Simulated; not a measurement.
# CeSiCr2C, a composed functional: a self-consistent calculation at fixed positions

Program: an electronic-structure code (development build), plane waves with its own PAW datasets. The cell is a crystal's, with a point defect. It was generated, and needn't be a real material.

## Input

Lengths are in Å, energies in eV and positions fractional. Keys for the starting density, mixing and convergence are left out.

```yaml
crystal:
  lattice:
    - [3.97996, 0.034627, 0.019728]
    - [0.034627, 4.00852, -0.008291]
    - [0.025985, -0.010921, 5.275119]
  atoms:
    - { symbol: Ce, position: [0.022424, 0.996321, 0.979676] }
    - { symbol: Si, position: [0.497005, 0.510079, 0.21083] }
    - { symbol: Cr, position: [0.013706, 0.494491, 0.497596] }
    - { symbol: Cr, position: [0.506677, 0.024056, 0.518046] }
    - { symbol: C, position: [0.008136, 0.986032, 0.489045] }
kpoints:
  mp_grid: { grid: [5, 5, 4], shift: [0.5, 0.0, 0.5] }
magnetization:
  spin_polarized: false
scf:
  occupations: { method: gaussian, width: 0.074 }
  lower_state_search: standard
hamiltonian:
  pseudopotentials: { kind: paw }
  xc: { exchange: r2scan, correlation: pbe }
basis:
  ecutwfc: 500
```

## Result

- Free energy: -14243.3522 eV per cell, -2848.6704 eV per atom (its zero depends on the PAW datasets)
- Energy extrapolated to zero smearing: -14243.3396 eV per cell
- Valence electrons: 48
- k-points at the start of the run: 50
- Spin: not polarised

Electrons near each atom are the smooth valence density's integral over a sphere (radii in Å: Ce 1.40, Si 1.40, Cr 1.40, C 1.06). The spheres may overlap, only waves up to 11 Å⁻¹ are summed, and the values aren't ionic charges.

| Atom | Electrons |
|---|---|
| Ce 1 | 9.32 |
| Si 2 | 3.48 |
| Cr 3 | 13.73 |
| Cr 4 | 13.68 |
| C 5 | 3.98 |

Long-wave Fourier components of the smooth valence density, as its integral over the cell times exp(-iG·r), in electrons:

| h k l | d, Å | Re | Im |
|---|---|---|---|
| 0 0 1 | 5.275 | -18.5 | -0.60 |
| 0 1 0 | 4.008 | 7.55 | -1.49 |
| 1 0 0 | 3.979 | 7.55 | -1.65 |
| 0 1 -1 | 3.198 | 2.02 | -1.21 |
| 1 0 1 | 3.192 | 1.99 | 0.29 |
| 0 1 1 | 3.185 | 2.48 | 4.69 |
| 1 0 -1 | 3.162 | 1.95 | -0.53 |
| 1 1 0 | 2.849 | -10.6 | 1.79 |
| 1 -1 0 | 2.800 | -10.6 | -0.79 |
| 0 0 2 | 2.637 | 21.5 | -0.81 |
| 1 1 1 | 2.511 | 17.3 | -3.34 |
| 1 1 -1 | 2.502 | 17.5 | -1.56 |
| 1 -1 1 | 2.483 | 17.5 | -1.14 |
| 1 -1 -1 | 2.463 | 16.9 | 0.53 |

This state isn't known to be the ground state.
